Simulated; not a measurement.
# PtSb2, PBE: a self-consistent calculation at fixed positions

Program: an electronic-structure code (development build), plane waves with its own PAW datasets. The cell is a known structure type with other elements put in, at an estimated volume. It was generated, and needn't be a real material.

## Input

Lengths are in Å, energies in eV and positions fractional. Keys for the starting density, mixing and convergence are left out.

```yaml
crystal:
  lattice:
    - [1.905048, 3.299638, 0.0]
    - [-1.905048, 3.299638, 0.0]
    - [0.0, 0.0, 4.941722]
  atoms:
    - { symbol: Pt, position: [0.0, 0.0, 0.0] }
    - { symbol: Sb, position: [0.33333, 0.33334, 0.25] }
    - { symbol: Sb, position: [0.66667, 0.66666, 0.75] }
kpoints:
  mp_grid: { grid: [6, 6, 4], shift: [0.0, 0.0, 0.0] }
magnetization:
  spin_polarized: false
scf:
  occupations: { method: cold, width: 0.1426 }
  lower_state_search: "off"
hamiltonian:
  pseudopotentials: { kind: paw }
  xc: pbe
basis:
  ecutwfc: 420
```

## Result

- Free energy: -25491.8076 eV per cell, -8497.2692 eV per atom (its zero depends on the PAW datasets)
- Energy extrapolated to zero smearing: -25491.8074 eV per cell
- Valence electrons: 48
- k-points at the start of the run: 24
- Spin: not polarised

Electrons near each atom are the smooth valence density's integral over a sphere (radii in Å: Pt 1.40, Sb 1.40). The spheres may overlap, only waves up to 11 Å⁻¹ are summed, and the values aren't ionic charges.

| Atom | Electrons |
|---|---|
| Pt 1 | 17.63 |
| Sb 2 | 13.38 |
| Sb 3 | 13.38 |

Long-wave Fourier components of the smooth valence density, as its integral over the cell times exp(-iG·r), in electrons:

| h k l | d, Å | Re | Im |
|---|---|---|---|
| 0 0 1 | 4.942 | 14.8 | 0.00 |
| 0 1 0 | 3.300 | 2.29 | 0.00 |
| 1 1 0 | 3.300 | 2.29 | 0.00 |
| 1 0 0 | 3.300 | 2.29 | 0.00 |
| 0 1 1 | 2.744 | -4.26 | 0.00 |
| 0 1 -1 | 2.744 | 24.1 | 0.00 |
| 1 1 1 | 2.744 | 24.1 | 0.00 |
| 1 1 -1 | 2.744 | -4.26 | 0.00 |
| 1 0 1 | 2.744 | -4.26 | 0.00 |
| 1 0 -1 | 2.744 | 24.1 | 0.00 |
| 0 0 2 | 2.471 | -6.04 | 0.00 |
| 0 1 2 | 1.978 | 12.0 | 0.00 |
| 0 1 -2 | 1.978 | 12.0 | 0.00 |
| 1 0 2 | 1.978 | 12.0 | 0.00 |

This state isn't known to be the ground state.
